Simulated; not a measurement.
# GaO3, PBE: a self-consistent calculation at fixed positions

Program: an electronic-structure code (development build), plane waves with its own PAW datasets. The system is an isolated atom, molecule or cluster in a periodic box.

## Input

Lengths are in Å, energies in eV and positions fractional. Keys for the starting density, mixing and convergence are left out.

```yaml
crystal:
  lattice:
    - [12.406531, 0.0, 0.0]
    - [0.0, 11.786008, 0.0]
    - [0.0, 0.0, 12.085966]
  atoms:
    - { symbol: Ga, position: [0.522282817, 0.474509425, 0.490956418] }
    - { symbol: O, position: [0.563057945, 0.58444214, 0.405244254] }
    - { symbol: O, position: [0.394773389, 0.41555786, 0.474632987] }
    - { symbol: O, position: [0.605226611, 0.434930381, 0.594755746] }
kpoints:
  mp_grid: { grid: [1, 1, 1], shift: [0.0, 0.0, 0.0] }
magnetization:
  spin_polarized: true
scf:
  occupations: { method: fermi_dirac }
hamiltonian:
  pseudopotentials: { kind: paw }
  xc: pbe
basis:
  ecutwfc: 420
```

## Result

- Free energy: -5475.8878 eV per cell, -1368.9720 eV per atom (its zero depends on the PAW datasets)
- Energy extrapolated to zero smearing: -5475.8516 eV per cell
- Valence electrons: 31
- k-points at the start of the run: 1
- Spin: collinear
- Total spin moment of the cell: about 3.0 μB

Electrons near each atom are the smooth valence density's integral over a sphere (radii in Å: Ga 1.40, O 0.95). The spheres may overlap, only waves up to 11 Å⁻¹ are summed, and the values aren't ionic charges. The spin moments are the program's own, from other spheres that don't overlap.

| Atom | Electrons | Spin moment, μB |
|---|---|---|
| Ga 1 | 13.80 | 0.04 |
| O 2 | 5.40 | 0.78 |
| O 3 | 5.39 | 0.78 |
| O 4 | 5.44 | 0.72 |

Long-wave Fourier components of the smooth valence density, as its integral over the cell times exp(-iG·r), in electrons:

| h k l | d, Å | Re | Im |
|---|---|---|---|
| 1 0 0 | 12.406 | -27.1 | 4.04 |
| 0 0 1 | 12.086 | -28.1 | -1.64 |
| 0 1 0 | 11.786 | -27.9 | -4.33 |
| 1 0 1 | 8.657 | 23.4 | -1.09 |
| 1 0 -1 | 8.657 | 25.9 | -4.79 |
| 1 1 0 | 8.545 | 23.2 | -0.51 |
| 1 -1 0 | 8.545 | 25.8 | -7.10 |
| 0 1 1 | 8.438 | 27.7 | 5.57 |
| 0 1 -1 | 8.438 | 22.9 | 3.04 |
| 1 1 1 | 6.977 | -22.0 | -0.26 |
| 1 1 -1 | 6.977 | -20.2 | -0.77 |
| 1 -1 1 | 6.977 | -20.4 | 2.97 |
| 1 -1 -1 | 6.977 | -26.9 | 9.39 |
| 2 0 0 | 6.203 | 17.6 | -7.22 |

This state isn't known to be the ground state.
